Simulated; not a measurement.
# Ag4Ga4S8P2I4, a composed functional: a self-consistent calculation at fixed positions

Program: an electronic-structure code (development build), plane waves with its own PAW datasets. The cell is a stack of two films. It was generated, and needn't be a real material.

## Input

Lengths are in Å, energies in eV and positions fractional. Keys for the starting density, mixing and convergence are left out.

```yaml
crystal:
  lattice:
    - [5.067407, -0.026628, -0.028063]
    - [2.474882, -6.566544, 0.013808]
    - [-0.096956, -0.074081, 17.834465]
  atoms:
    - { symbol: Ag, position: [0.657461, 0.838103, 0.021055] }
    - { symbol: Ag, position: [0.465612, 0.313962, 0.31562] }
    - { symbol: Ag, position: [0.362371, 0.446491, 0.099173] }
    - { symbol: Ag, position: [0.16214, 0.936375, 0.395131] }
    - { symbol: Ga, position: [0.107998, 0.060437, 0.184614] }
    - { symbol: Ga, position: [0.809222, 0.537063, 0.458079] }
    - { symbol: Ga, position: [0.77202, 0.715216, 0.253895] }
    - { symbol: Ga, position: [0.512179, 0.185245, 0.552256] }
    - { symbol: S, position: [0.962763, 0.786559, 0.139548] }
    - { symbol: S, position: [0.698458, 0.255374, 0.447036] }
    - { symbol: S, position: [0.229657, 0.178537, 0.055977] }
    - { symbol: S, position: [0.014039, 0.603478, 0.35415] }
    - { symbol: S, position: [0.374608, 0.983397, 0.271338] }
    - { symbol: S, position: [0.14501, 0.455376, 0.572953] }
    - { symbol: S, position: [0.659799, 0.421989, 0.211663] }
    - { symbol: S, position: [0.502633, 0.84006, 0.513355] }
    - { symbol: P, position: [0.22891, 0.434538, 0.847698] }
    - { symbol: P, position: [0.057698, 0.462863, 0.749477] }
    - { symbol: I, position: [0.150327, 0.10912, 0.881628] }
    - { symbol: I, position: [0.164958, 0.772606, 0.705435] }
    - { symbol: I, position: [0.894544, 0.677932, 0.909862] }
    - { symbol: I, position: [0.397821, 0.186497, 0.680144] }
kpoints:
  mp_grid: { grid: [4, 3, 1], shift: [0.0, 0.0, 0.0] }
magnetization:
  spin_polarized: false
scf:
  occupations: { method: fermi_dirac }
  lower_state_search: "off"
hamiltonian:
  pseudopotentials: { kind: paw }
  xc: { exchange: slater, correlation: lyp }
basis:
  ecutwfc: 420
```

## Result

- Free energy: -81713.1530 eV per cell, -3714.2342 eV per atom (its zero depends on the PAW datasets)
- Energy extrapolated to zero smearing: -81713.0734 eV per cell
- Valence electrons: 254
- k-points at the start of the run: 7
- Spin: not polarised

Electrons near each atom are the smooth valence density's integral over a sphere (radii in Å: Ag 1.40, Ga 1.40, S 1.32, P 1.39, I 1.40). The spheres may overlap, only waves up to 11 Å⁻¹ are summed, and the values aren't ionic charges.

| Atom | Electrons |
|---|---|
| Ag 1 | 18.09 |
| Ag 2 | 18.10 |
| Ag 3 | 18.06 |
| Ag 4 | 17.91 |
| Ga 5 | 12.25 |
| Ga 6 | 12.17 |
| Ga 7 | 12.36 |
| Ga 8 | 12.46 |
| S 9 | 5.24 |
| S 10 | 5.33 |
| S 11 | 5.17 |
| S 12 | 5.41 |
| S 13 | 5.61 |
| S 14 | 5.33 |
| S 15 | 5.27 |
| S 16 | 5.15 |
| P 17 | 5.08 |
| P 18 | 4.90 |
| I 19 | 15.02 |
| I 20 | 15.01 |
| I 21 | 15.33 |
| I 22 | 15.22 |

Long-wave Fourier components of the smooth valence density, as its integral over the cell times exp(-iG·r), in electrons:

| h k l | d, Å | Re | Im |
|---|---|---|---|
| 0 0 1 | 17.833 | -1.14 | -27.1 |
| 0 0 2 | 8.917 | -1.49 | 6.11 |
| 0 1 0 | 6.553 | 6.50 | 0.70 |
| 0 1 1 | 6.168 | 0.95 | 25.0 |
| 0 1 -1 | 6.134 | -0.59 | 13.7 |
| 0 0 3 | 5.944 | 12.1 | -4.70 |
| 0 1 2 | 5.302 | -11.3 | 11.9 |
| 0 1 -2 | 5.259 | 10.9 | 4.28 |
| 1 0 0 | 4.732 | -4.58 | -29.7 |
| 1 1 0 | 4.721 | -33.6 | 18.8 |
| 1 0 -1 | 4.589 | -3.70 | -10.2 |
| 1 1 -1 | 4.571 | -12.7 | 14.5 |
| 1 0 1 | 4.559 | 30.4 | 16.0 |
| 1 1 1 | 4.555 | -25.8 | -16.3 |

This state isn't known to be the ground state.
